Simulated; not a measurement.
# KMgF3, PBE: a self-consistent calculation at fixed positions

Program: an electronic-structure code (development build), plane waves with its own PAW datasets. The cell is strained, with displaced atoms. It was generated, and needn't be a real material.

## Input

Lengths are in Å, energies in eV and positions fractional. Keys for the starting density, mixing and convergence are left out.

```yaml
crystal:
  lattice:
    - [3.979334, 0.000141, -0.003813]
    - [0.000141, 3.979954, -0.000517]
    - [-0.003813, -0.000517, 3.97178]
  atoms:
    - { symbol: K, position: [0.503632, 0.453132, 0.530447] }
    - { symbol: Mg, position: [0.99498, 0.94457, 0.967113] }
    - { symbol: F, position: [0.458793, 0.995879, 0.017265] }
    - { symbol: F, position: [0.97523, 0.461898, 0.990063] }
    - { symbol: F, position: [0.981873, 0.988234, 0.5096] }
kpoints:
  mp_grid: { grid: [5, 5, 5], shift: [0.0, 0.5, 0.5] }
magnetization:
  spin_polarized: false
scf:
  occupations: { method: fermi_dirac }
  lower_state_search: "off"
hamiltonian:
  pseudopotentials: { kind: paw }
  xc: pbe
basis:
  ecutwfc: 420
```

## Result

- Free energy: -5894.3308 eV per cell, -1178.8662 eV per atom (its zero depends on the PAW datasets)
- Energy extrapolated to zero smearing: -5894.3308 eV per cell
- Valence electrons: 40
- k-points at the start of the run: 63
- Spin: not polarised

Electrons near each atom are the smooth valence density's integral over a sphere (radii in Å: K 1.40, Mg 1.40, F 0.96). The spheres may overlap, only waves up to 11 Å⁻¹ are summed, and the values aren't ionic charges.

| Atom | Electrons |
|---|---|
| K 1 | 7.89 |
| Mg 2 | 10.16 |
| F 3 | 6.77 |
| F 4 | 6.76 |
| F 5 | 6.78 |

Long-wave Fourier components of the smooth valence density, as its integral over the cell times exp(-iG·r), in electrons:

| h k l | d, Å | Re | Im |
|---|---|---|---|
| 0 1 0 | 3.980 | 7.77 | 0.01 |
| 1 0 0 | 3.979 | 7.91 | 0.45 |
| 0 0 1 | 3.972 | 7.73 | 2.90 |
| 1 1 0 | 2.814 | 6.17 | 1.26 |
| 1 -1 0 | 2.814 | 5.88 | -4.24 |
| 1 0 -1 | 2.814 | 6.54 | -2.80 |
| 0 1 -1 | 2.812 | 5.76 | 2.24 |
| 0 1 1 | 2.811 | 5.45 | 2.04 |
| 1 0 1 | 2.808 | 5.92 | 0.69 |
| 1 1 -1 | 2.298 | -10.2 | -5.01 |
| 1 -1 -1 | 2.297 | -11.8 | -4.05 |
| 1 -1 1 | 2.295 | -10.8 | 0.73 |
| 1 1 1 | 2.295 | -11.7 | -0.25 |
| 0 2 0 | 1.990 | 18.3 | 7.95 |

This state isn't known to be the ground state.
